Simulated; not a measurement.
# Te10Hf2, PBEsol with spin-orbit coupling: a self-consistent calculation at fixed positions

Program: an electronic-structure code (development build), plane waves with its own PAW datasets. The cell is strained, with displaced atoms. It was generated, and needn't be a real material.

## Input

Lengths are in Å, energies in eV and positions fractional. Keys for the starting density, mixing and convergence are left out.

```yaml
crystal:
  lattice:
    - [3.970966, -0.013707, 0.005985]
    - [2.010474, -7.247023, 0.00136]
    - [-0.020675, -0.003092, -13.755447]
  atoms:
    - { symbol: Te, position: [0.623889, 0.657245, 0.758954] }
    - { symbol: Te, position: [0.443138, 0.339578, 0.228446] }
    - { symbol: Te, position: [0.199787, 0.582991, 0.535811] }
    - { symbol: Te, position: [0.736793, 0.386404, 0.063552] }
    - { symbol: Te, position: [0.772886, 0.430588, 0.437776] }
    - { symbol: Te, position: [0.224677, 0.627154, 0.952472] }
    - { symbol: Hf, position: [0.254614, 0.433986, 0.770388] }
    - { symbol: Hf, position: [0.736497, 0.647919, 0.250802] }
    - { symbol: Te, position: [0.919455, 0.146275, 0.854803] }
    - { symbol: Te, position: [0.072208, 0.886494, 0.332952] }
    - { symbol: Te, position: [0.158494, 0.837911, 0.135304] }
    - { symbol: Te, position: [0.999665, 0.139612, 0.633183] }
kpoints:
  mp_grid: { grid: [5, 3, 2], shift: [0.0, 0.0, 0.0] }
magnetization:
  noncollinear: true
  spin_orbit: true
scf:
  occupations: { method: fermi_dirac }
hamiltonian:
  pseudopotentials: { kind: paw_fr }
  xc: pbesol
basis:
  ecutwfc: 420
```

## Result

- Free energy: -100275.4302 eV per cell, -8356.2858 eV per atom (its zero depends on the PAW datasets)
- Energy extrapolated to zero smearing: -100275.3870 eV per cell
- Valence electrons: 212
- k-points at the start of the run: 16
- Spin: spinor wavefunctions, with every site's spin moment under 0.01 μB

Electrons near each atom are the smooth valence density's integral over a sphere (radii in Å: Te 1.40, Hf 1.40). The spheres may overlap, only waves up to 11 Å⁻¹ are summed, and the values aren't ionic charges.

| Atom | Electrons |
|---|---|
| Te 1 | 14.36 |
| Te 2 | 14.20 |
| Te 3 | 14.14 |
| Te 4 | 14.11 |
| Te 5 | 14.18 |
| Te 6 | 14.13 |
| Hf 7 | 24.04 |
| Hf 8 | 23.97 |
| Te 9 | 14.01 |
| Te 10 | 14.18 |
| Te 11 | 14.19 |
| Te 12 | 13.94 |

Long-wave Fourier components of the smooth valence density, as its integral over the cell times exp(-iG·r), in electrons:

| h k l | d, Å | Re | Im |
|---|---|---|---|
| 0 0 1 | 13.755 | 7.35 | -5.28 |
| 0 1 0 | 7.240 | -61.6 | 10.5 |
| 0 0 2 | 6.878 | -44.1 | 3.47 |
| 0 1 1 | 6.408 | 27.2 | -4.21 |
| 0 1 -1 | 6.405 | -29.0 | 6.76 |
| 0 1 2 | 4.988 | 2.27 | -12.2 |
| 0 1 -2 | 4.985 | 8.31 | -3.11 |
| 0 0 3 | 4.585 | -16.1 | 0.68 |
| 0 1 3 | 3.874 | 4.64 | 20.4 |
| 0 1 -3 | 3.873 | 29.1 | -8.47 |
| 1 1 0 | 3.836 | 37.5 | -3.45 |
| 1 0 0 | 3.823 | 22.3 | -4.38 |
| 1 1 -1 | 3.698 | 20.0 | 8.67 |
| 1 1 1 | 3.693 | 1.98 | 2.32 |

This state isn't known to be the ground state.
